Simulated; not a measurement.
# V2F6, r2SCAN: a self-consistent calculation at fixed positions

Program: an electronic-structure code (development build), plane waves with its own PAW datasets. The cell is a known structure type with other elements put in, at an estimated volume. It was generated, and needn't be a real material.

## Input

Lengths are in Å, energies in eV and positions fractional. Keys for the starting density, mixing and convergence are left out.

```yaml
crystal:
  lattice:
    - [0.0, 3.80439497, 3.80439497]
    - [3.80439497, 0.0, 3.80439497]
    - [3.80439497, 3.80439497, 0.0]
  atoms:
    - { symbol: V, position: [0.0, 0.0, 0.0] }
    - { symbol: V, position: [0.5, 0.5, 0.5] }
    - { symbol: F, position: [0.724, 0.276, 0.276] }
    - { symbol: F, position: [0.276, 0.724, 0.276] }
    - { symbol: F, position: [0.276, 0.724, 0.724] }
    - { symbol: F, position: [0.724, 0.276, 0.724] }
    - { symbol: F, position: [0.276, 0.276, 0.724] }
    - { symbol: F, position: [0.724, 0.724, 0.276] }
kpoints:
  mp_grid: { grid: [4, 4, 4], shift: [0.0, 0.0, 0.0] }
magnetization:
  spin_polarized: false
scf:
  occupations: { method: tetrahedron }
  lower_state_search: "off"
hamiltonian:
  pseudopotentials: { kind: paw }
  xc: r2scan
basis:
  ecutwfc: 500
```

## Result

- Free energy: -10696.0421 eV per cell, -1337.0053 eV per atom (its zero depends on the PAW datasets)
- Valence electrons: 68
- k-points at the start of the run: 8
- Spin: not polarised

Electrons near each atom are the smooth valence density's integral over a sphere (radii in Å: V 1.40, F 0.96). The spheres may overlap, only waves up to 11 Å⁻¹ are summed, and the values aren't ionic charges.

| Atom | Electrons |
|---|---|
| V 1 | 11.97 |
| V 2 | 16.57 |
| F 3 | 6.85 |
| F 4 | 6.85 |
| F 5 | 6.85 |
| F 6 | 6.85 |
| F 7 | 6.85 |
| F 8 | 6.85 |

Long-wave Fourier components of the smooth valence density, as the integral over the cell of the density times exp(-iG·r), in electrons:

| h k l | d, Å | Re | Im |
|---|---|---|---|
| 0 0 1 | 4.393 | -6.06 | 0.00 |
| 0 1 0 | 4.393 | -6.06 | 0.00 |
| 1 0 0 | 4.393 | -6.06 | 0.00 |
| 1 1 1 | 4.393 | -6.06 | 0.00 |
| 0 1 1 | 3.804 | 31.5 | 0.00 |
| 1 0 1 | 3.804 | 31.5 | 0.00 |
| 1 1 0 | 3.804 | 31.5 | 0.00 |
| 0 1 -1 | 2.690 | 5.97 | 0.00 |
| 1 0 -1 | 2.690 | 5.97 | 0.00 |
| 1 1 2 | 2.690 | 5.97 | 0.00 |
| 1 2 1 | 2.690 | 5.97 | 0.00 |
| 1 -1 0 | 2.690 | 5.97 | 0.00 |
| 2 1 1 | 2.690 | 5.97 | 0.00 |
| 0 1 2 | 2.294 | 1.46 | 0.00 |

This state isn't known to be the ground state.
